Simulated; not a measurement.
# C4B2N2, PBE: a self-consistent calculation at fixed positions

Program: an electronic-structure code (development build), plane waves with its own PAW datasets. The cell matches entry 1525962 of the Crystallography Open Database, at 1.049 times its volume per atom.

## Input

Lengths are in Å, energies in eV and positions fractional. Keys for the starting density, mixing and convergence are left out.

```yaml
crystal:
  lattice:
    - [3.61021, 0.0, 0.0]
    - [0.0, 3.655926, 0.0]
    - [0.0, 0.0, 3.609397]
  atoms:
    - { symbol: C, position: [0.5, 0.255, 0.25] }
    - { symbol: C, position: [0.5, 0.745, 0.75] }
    - { symbol: B, position: [0.0, 0.748, 0.25] }
    - { symbol: B, position: [0.0, 0.252, 0.75] }
    - { symbol: "N", position: [0.258, 0.0, 0.0] }
    - { symbol: "N", position: [0.742, 0.0, 0.5] }
    - { symbol: C, position: [0.742, 0.5, 0.0] }
    - { symbol: C, position: [0.258, 0.5, 0.5] }
kpoints:
  mp_grid: { grid: [5, 5, 5], shift: [0.5, 0.5, 0.5] }
magnetization:
  spin_polarized: false
scf:
  occupations: { method: fermi_dirac }
  lower_state_search: "off"
hamiltonian:
  pseudopotentials: { kind: paw }
  xc: pbe
basis:
  ecutwfc: 420
```

## Result

- Free energy: -2084.2558 eV per cell, -260.5320 eV per atom (its zero depends on the PAW datasets)
- Energy extrapolated to zero smearing: -2084.2558 eV per cell
- Valence electrons: 32
- k-points at the start of the run: 27
- Spin: not polarised

Electrons near each atom are the smooth valence density's integral over a sphere (radii in Å: C 1.06, B 1.15, N 1.02). The spheres may overlap, only waves up to 11 Å⁻¹ are summed, and the values aren't ionic charges.

| Atom | Electrons |
|---|---|
| C 1 | 4.51 |
| C 2 | 4.51 |
| B 3 | 4.19 |
| B 4 | 4.19 |
| N 5 | 5.38 |
| N 6 | 5.38 |
| C 7 | 4.69 |
| C 8 | 4.69 |

Long-wave Fourier components of the smooth valence density, as the integral over the cell of the density times exp(-iG·r), in electrons:

| h k l | d, Å | Re | Im |
|---|---|---|---|
| 0 1 0 | 3.656 | 1.50 | 0.00 |
| 1 0 0 | 3.610 | -2.31 | 0.00 |
| 1 1 0 | 2.569 | -0.04 | 0.00 |
| 1 -1 0 | 2.569 | -0.04 | 0.00 |
| 0 1 1 | 2.568 | -1.39 | 0.00 |
| 0 1 -1 | 2.568 | 1.39 | 0.00 |
| 1 0 1 | 2.553 | 0.00 | -1.61 |
| 1 0 -1 | 2.553 | 0.00 | -1.61 |
| 1 1 1 | 2.093 | 4.01 | -7.51 |
| 1 1 -1 | 2.093 | -4.01 | -7.51 |
| 1 -1 1 | 2.093 | -4.01 | -7.51 |
| 1 -1 -1 | 2.093 | 4.01 | -7.51 |
| 0 2 0 | 1.828 | 2.89 | 0.00 |
| 2 0 0 | 1.805 | -2.88 | 0.00 |

This state isn't known to be the ground state.
